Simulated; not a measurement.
# Ge2Sc8Rh4, r2SCAN: a self-consistent calculation at fixed positions

Program: an electronic-structure code (development build), plane waves with its own PAW datasets. The cell is a known structure type with other elements put in, at an estimated volume. It was generated, and needn't be a real material.

## Input

Lengths are in Å, energies in eV and positions fractional. Keys for the starting density, mixing and convergence are left out.

```yaml
crystal:
  lattice:
    - [0.0, 5.048019, 5.048019]
    - [5.048019, 0.0, 5.048019]
    - [5.048019, 5.048019, 0.0]
  atoms:
    - { symbol: Ge, position: [0.0, 0.0, 0.0] }
    - { symbol: Ge, position: [0.25, 0.25, 0.25] }
    - { symbol: Sc, position: [0.375, 0.375, 0.375] }
    - { symbol: Sc, position: [0.375, 0.875, 0.875] }
    - { symbol: Sc, position: [0.375, 0.375, 0.875] }
    - { symbol: Sc, position: [0.875, 0.375, 0.875] }
    - { symbol: Sc, position: [0.875, 0.375, 0.375] }
    - { symbol: Sc, position: [0.875, 0.875, 0.875] }
    - { symbol: Sc, position: [0.375, 0.875, 0.375] }
    - { symbol: Sc, position: [0.875, 0.875, 0.375] }
    - { symbol: Rh, position: [0.625, 0.625, 0.625] }
    - { symbol: Rh, position: [0.125, 0.625, 0.625] }
    - { symbol: Rh, position: [0.625, 0.625, 0.125] }
    - { symbol: Rh, position: [0.625, 0.125, 0.625] }
kpoints:
  mp_grid: { grid: [3, 3, 3], shift: [0.0, 0.0, 0.0] }
magnetization:
  spin_polarized: false
scf:
  occupations: { method: fermi_dirac }
  lower_state_search: "off"
hamiltonian:
  pseudopotentials: { kind: paw }
  xc: r2scan
basis:
  ecutwfc: 500
```

## Result

- Free energy: -51388.7011 eV per cell, -3670.6215 eV per atom (its zero depends on the PAW datasets)
- Energy extrapolated to zero smearing: -51388.5933 eV per cell
- Valence electrons: 184
- k-points at the start of the run: 4
- Spin: not polarised

Electrons near each atom are the smooth valence density's integral over a sphere (radii in Å: Ge 1.40, Sc 1.40, Rh 1.40). The spheres may overlap, only waves up to 11 Å⁻¹ are summed, and the values aren't ionic charges.

| Atom | Electrons |
|---|---|
| Ge 1 | 14.20 |
| Ge 2 | 14.20 |
| Sc 3 | 10.01 |
| Sc 4 | 10.01 |
| Sc 5 | 10.01 |
| Sc 6 | 10.01 |
| Sc 7 | 10.01 |
| Sc 8 | 10.01 |
| Sc 9 | 10.01 |
| Sc 10 | 10.01 |
| Rh 11 | 16.64 |
| Rh 12 | 16.64 |
| Rh 13 | 16.64 |
| Rh 14 | 16.64 |

Long-wave Fourier components of the smooth valence density, as its integral over the cell times exp(-iG·r), in electrons:

| h k l | d, Å | Re | Im |
|---|---|---|---|
| 0 0 1 | 5.829 | -8.61 | 8.61 |
| 0 1 0 | 5.829 | -8.61 | 8.61 |
| 1 0 0 | 5.829 | -8.61 | 8.61 |
| 1 1 1 | 5.829 | -8.61 | -8.61 |
| 0 1 -1 | 3.570 | 21.8 | 0.00 |
| 1 0 -1 | 3.570 | 21.8 | 0.00 |
| 1 1 2 | 3.570 | 21.8 | 0.00 |
| 1 2 1 | 3.570 | 21.8 | 0.00 |
| 1 -1 0 | 3.570 | 21.8 | 0.00 |
| 2 1 1 | 3.570 | 21.8 | 0.00 |
| 0 1 2 | 3.044 | 25.4 | 25.4 |
| 0 2 1 | 3.044 | 25.4 | 25.4 |
| 1 0 2 | 3.044 | 25.4 | 25.4 |
| 1 1 -1 | 3.044 | 25.4 | -25.4 |

This state isn't known to be the ground state.
